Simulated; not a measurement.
# Zn12Y4, a composed functional: a self-consistent calculation at fixed positions

Program: an electronic-structure code (development build), plane waves with its own PAW datasets. The cell matches entry 2106397 of the Crystallography Open Database, at 1.030 times its volume per atom.

## Input

Lengths are in Å, energies in eV and positions fractional. Keys for the starting density, mixing and convergence are left out.

```yaml
crystal:
  lattice:
    - [6.75532448, 0.0, 0.0]
    - [0.0, 4.44801261, 0.0]
    - [0.0, 0.0, 10.20972883]
  atoms:
    - { symbol: Zn, position: [0.2152, 0.25, 0.0499] }
    - { symbol: Zn, position: [0.2848, 0.75, 0.5499] }
    - { symbol: Zn, position: [0.7152, 0.25, 0.4501] }
    - { symbol: Zn, position: [0.7848, 0.75, 0.9501] }
    - { symbol: Zn, position: [0.5362, 0.25, 0.8956] }
    - { symbol: Zn, position: [0.9638, 0.75, 0.3956] }
    - { symbol: Zn, position: [0.0362, 0.25, 0.6044] }
    - { symbol: Zn, position: [0.4638, 0.75, 0.1044] }
    - { symbol: "Y", position: [0.2773, 0.25, 0.3387] }
    - { symbol: "Y", position: [0.2227, 0.75, 0.8387] }
    - { symbol: "Y", position: [0.7773, 0.25, 0.1613] }
    - { symbol: "Y", position: [0.7227, 0.75, 0.6613] }
    - { symbol: Zn, position: [0.9162, 0.25, 0.8549] }
    - { symbol: Zn, position: [0.5838, 0.75, 0.3549] }
    - { symbol: Zn, position: [0.4162, 0.25, 0.6451] }
    - { symbol: Zn, position: [0.0838, 0.75, 0.1451] }
kpoints:
  mp_grid: { grid: [3, 4, 2], shift: [0.0, 0.5, 0.5] }
magnetization:
  spin_polarized: false
scf:
  occupations: { method: fermi_dirac, width: 0.0112 }
  lower_state_search: "off"
hamiltonian:
  pseudopotentials: { kind: paw }
  xc: { exchange: { rpw86: 0.4, rpbe: 0.6 }, correlation: pbe }
basis:
  ecutwfc: 420
```

## Result

- Free energy: -55486.5100 eV per cell, -3467.9069 eV per atom (its zero depends on the PAW datasets)
- Energy extrapolated to zero smearing: -55486.5078 eV per cell
- Valence electrons: 188
- k-points at the start of the run: 4
- Spin: not polarised

Electrons near each atom are the smooth valence density's integral over a sphere (radii in Å: Zn 1.40, Y 1.40). The spheres may overlap, only waves up to 11 Å⁻¹ are summed, and the values aren't ionic charges.

| Atom | Electrons |
|---|---|
| Zn 1 | 11.34 |
| Zn 2 | 11.34 |
| Zn 3 | 11.34 |
| Zn 4 | 11.34 |
| Zn 5 | 11.23 |
| Zn 6 | 11.23 |
| Zn 7 | 11.23 |
| Zn 8 | 11.23 |
| Y 9 | 8.85 |
| Y 10 | 8.85 |
| Y 11 | 8.85 |
| Y 12 | 8.85 |
| Zn 13 | 11.36 |
| Zn 14 | 11.36 |
| Zn 15 | 11.36 |
| Zn 16 | 11.36 |

Long-wave Fourier components of the smooth valence density, as its integral over the cell times exp(-iG·r), in electrons:

| h k l | d, Å | Re | Im |
|---|---|---|---|
| 1 0 1 | 5.634 | 1.61 | 0.00 |
| 1 0 -1 | 5.634 | 1.61 | 0.00 |
| 0 0 2 | 5.105 | 19.7 | 0.00 |
| 0 1 1 | 4.078 | 18.9 | 0.00 |
| 0 1 -1 | 4.078 | -18.9 | 0.00 |
| 1 0 2 | 4.073 | -24.9 | 0.00 |
| 1 0 -2 | 4.073 | 24.9 | 0.00 |
| 1 1 1 | 3.491 | -3.55 | 0.00 |
| 1 1 -1 | 3.491 | -3.55 | 0.00 |
| 1 -1 1 | 3.491 | 3.55 | 0.00 |
| 1 -1 -1 | 3.491 | 3.55 | 0.00 |
| 2 0 0 | 3.378 | -4.80 | 0.00 |
| 2 0 1 | 3.207 | -13.0 | 0.00 |
| 2 0 -1 | 3.207 | 13.0 | 0.00 |

This state isn't known to be the ground state.
